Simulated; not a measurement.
# CsCdCl3Ba2CaTeO6, a composed functional: a self-consistent calculation at fixed positions

Program: an electronic-structure code (development build), plane waves with its own PAW datasets. The cell is a stack of two films. It was generated, and needn't be a real material.

## Input

Lengths are in Å, energies in eV and positions fractional. Keys for the starting density, mixing and convergence are left out.

```yaml
crystal:
  lattice:
    - [5.500934, -0.018266, -0.026504]
    - [0.018266, -5.565546, -0.009317]
    - [-0.04923, 0.017305, 10.385134]
  atoms:
    - { symbol: Cs, position: [0.020828, 0.392253, 0.341212] }
    - { symbol: Cd, position: [0.517804, 0.874194, 0.101126] }
    - { symbol: Cl, position: [0.002472, 0.882909, 0.101279] }
    - { symbol: Cl, position: [0.506436, 0.866095, 0.332613] }
    - { symbol: Cl, position: [0.54081, 0.389374, 0.107524] }
    - { symbol: Ba, position: [0.511583, 0.643284, 0.826576] }
    - { symbol: Ba, position: [0.014345, 0.105156, 0.831592] }
    - { symbol: Ca, position: [0.532418, 0.129113, 0.585146] }
    - { symbol: Te, position: [0.006798, 0.652119, 0.590309] }
    - { symbol: O, position: [0.218623, 0.382163, 0.596572] }
    - { symbol: O, position: [0.802912, 0.395335, 0.604658] }
    - { symbol: O, position: [0.791921, 0.855365, 0.607195] }
    - { symbol: O, position: [0.266372, 0.851619, 0.591952] }
    - { symbol: O, position: [0.512558, 0.104977, 0.839686] }
    - { symbol: O, position: [0.01467, 0.628342, 0.80462] }
kpoints:
  mp_grid: { grid: [3, 3, 2], shift: [0.5, 0.0, 0.5] }
magnetization:
  spin_polarized: false
scf:
  occupations: { method: gaussian, width: 0.0159 }
  lower_state_search: "off"
hamiltonian:
  pseudopotentials: { kind: paw }
  xc: { exchange: pbe, correlation: none }
basis:
  ecutwfc: 420
```

## Result

- Free energy: -40754.5644 eV per cell, -2716.9710 eV per atom (its zero depends on the PAW datasets)
- Energy extrapolated to zero smearing: -40754.5644 eV per cell
- Valence electrons: 132
- k-points at the start of the run: 9
- Spin: not polarised

Electrons near each atom are the smooth valence density's integral over a sphere (radii in Å: Cs 1.40, Cd 1.40, Cl 1.28, Ba 1.40, Ca 1.40, Te 1.40, O 0.95). The spheres may overlap, only waves up to 11 Å⁻¹ are summed, and the values aren't ionic charges.

| Atom | Electrons |
|---|---|
| Cs 1 | 6.70 |
| Cd 2 | 18.59 |
| Cl 3 | 6.21 |
| Cl 4 | 6.24 |
| Cl 5 | 6.20 |
| Ba 6 | 7.40 |
| Ba 7 | 7.38 |
| Ca 8 | 8.86 |
| Te 9 | 16.05 |
| O 10 | 5.74 |
| O 11 | 5.81 |
| O 12 | 6.01 |
| O 13 | 5.79 |
| O 14 | 5.54 |
| O 15 | 5.62 |

Long-wave Fourier components of the smooth valence density, as its integral over the cell times exp(-iG·r), in electrons:

| h k l | d, Å | Re | Im |
|---|---|---|---|
| 0 0 1 | 10.385 | -7.81 | 21.2 |
| 0 1 0 | 5.565 | 8.95 | 21.1 |
| 1 0 0 | 5.501 | -7.86 | 3.19 |
| 0 0 2 | 5.192 | 4.50 | -36.7 |
| 0 1 -1 | 4.912 | 12.5 | 12.1 |
| 0 1 1 | 4.899 | 16.9 | -2.97 |
| 1 0 -1 | 4.880 | -22.0 | -12.8 |
| 1 0 1 | 4.842 | -20.4 | 18.2 |
| 1 1 0 | 3.925 | -23.2 | 3.38 |
| 1 -1 0 | 3.899 | -23.7 | 0.56 |
| 0 1 -2 | 3.803 | -11.8 | 7.48 |
| 1 0 -2 | 3.794 | -6.79 | -5.65 |
| 0 1 2 | 3.790 | 18.0 | -2.38 |
| 1 0 2 | 3.758 | 1.16 | 5.68 |

This state isn't known to be the ground state.
